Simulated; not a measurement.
# Si4Cu4Nb5, a composed functional: a self-consistent calculation at fixed positions

Program: an electronic-structure code (development build), plane waves with its own PAW datasets. The cell is strained, with displaced atoms. It was generated, and needn't be a real material.

## Input

Lengths are in Å, energies in eV and positions fractional. Keys for the starting density, mixing and convergence are left out.

```yaml
crystal:
  lattice:
    - [-0.119929, 0.010094, 3.664161]
    - [4.971981, -5.165651, 1.648068]
    - [5.225677, 5.299417, -1.987523]
  atoms:
    - { symbol: Si, position: [0.230504, 0.204359, 0.640399] }
    - { symbol: Si, position: [0.406498, 0.316459, 0.197711] }
    - { symbol: Si, position: [0.769319, 0.793082, 0.296763] }
    - { symbol: Si, position: [0.596489, 0.69489, 0.778141] }
    - { symbol: Cu, position: [0.38242, 0.674404, 0.475236] }
    - { symbol: Cu, position: [0.080578, 0.518401, 0.680122] }
    - { symbol: Cu, position: [0.600266, 0.312678, 0.534061] }
    - { symbol: Cu, position: [0.913546, 0.438344, 0.334382] }
    - { symbol: Nb, position: [0.129947, 0.059046, 0.323693] }
    - { symbol: Nb, position: [0.222102, 0.673372, 0.082778] }
    - { symbol: Nb, position: [0.857678, 0.93355, 0.661372] }
    - { symbol: Nb, position: [0.847659, 0.304671, 0.920516] }
    - { symbol: Nb, position: [0.529618, 0.983658, 0.001101] }
kpoints:
  mp_grid: { grid: [5, 3, 3], shift: [0.5, 0.5, 0.0] }
magnetization:
  spin_polarized: false
scf:
  occupations: { method: fermi_dirac }
  lower_state_search: "off"
hamiltonian:
  pseudopotentials: { kind: paw }
  xc: { exchange: r2scan, correlation: pbesol }
basis:
  ecutwfc: 500
```

## Result

- Free energy: -51966.1088 eV per cell, -3997.3930 eV per atom (its zero depends on the PAW datasets)
- Energy extrapolated to zero smearing: -51966.0264 eV per cell
- Valence electrons: 157
- k-points at the start of the run: 23
- Spin: not polarised

Electrons near each atom are the smooth valence density's integral over a sphere (radii in Å: Si 1.40, Cu 1.40, Nb 1.40). The spheres may overlap, only waves up to 11 Å⁻¹ are summed, and the values aren't ionic charges.

| Atom | Electrons |
|---|---|
| Si 1 | 4.15 |
| Si 2 | 3.89 |
| Si 3 | 3.95 |
| Si 4 | 3.86 |
| Cu 5 | 18.99 |
| Cu 6 | 19.07 |
| Cu 7 | 19.31 |
| Cu 8 | 19.06 |
| Nb 9 | 11.36 |
| Nb 10 | 11.30 |
| Nb 11 | 11.27 |
| Nb 12 | 11.17 |
| Nb 13 | 11.31 |

Long-wave Fourier components of the smooth valence density, as its integral over the cell times exp(-iG·r), in electrons:

| h k l | d, Å | Re | Im |
|---|---|---|---|
| 0 0 1 | 7.396 | -33.3 | 0.50 |
| 0 1 0 | 7.205 | -27.0 | -4.20 |
| 0 1 -1 | 5.236 | 22.0 | 5.18 |
| 0 1 1 | 5.089 | 22.5 | 1.46 |
| 0 0 2 | 3.698 | 15.1 | -2.51 |
| 0 2 0 | 3.603 | 9.44 | 6.54 |
| 1 0 -1 | 3.517 | 8.90 | -0.13 |
| 1 0 0 | 3.461 | 9.12 | -0.26 |
| 1 1 -1 | 3.446 | 7.99 | 3.35 |
| 1 1 0 | 3.372 | 10.1 | -1.40 |
| 0 1 -2 | 3.329 | -7.34 | 1.39 |
| 0 2 -1 | 3.276 | 4.66 | -3.83 |
| 0 1 2 | 3.253 | 11.8 | 1.15 |
| 0 2 1 | 3.203 | -1.49 | -0.18 |

This state isn't known to be the ground state.
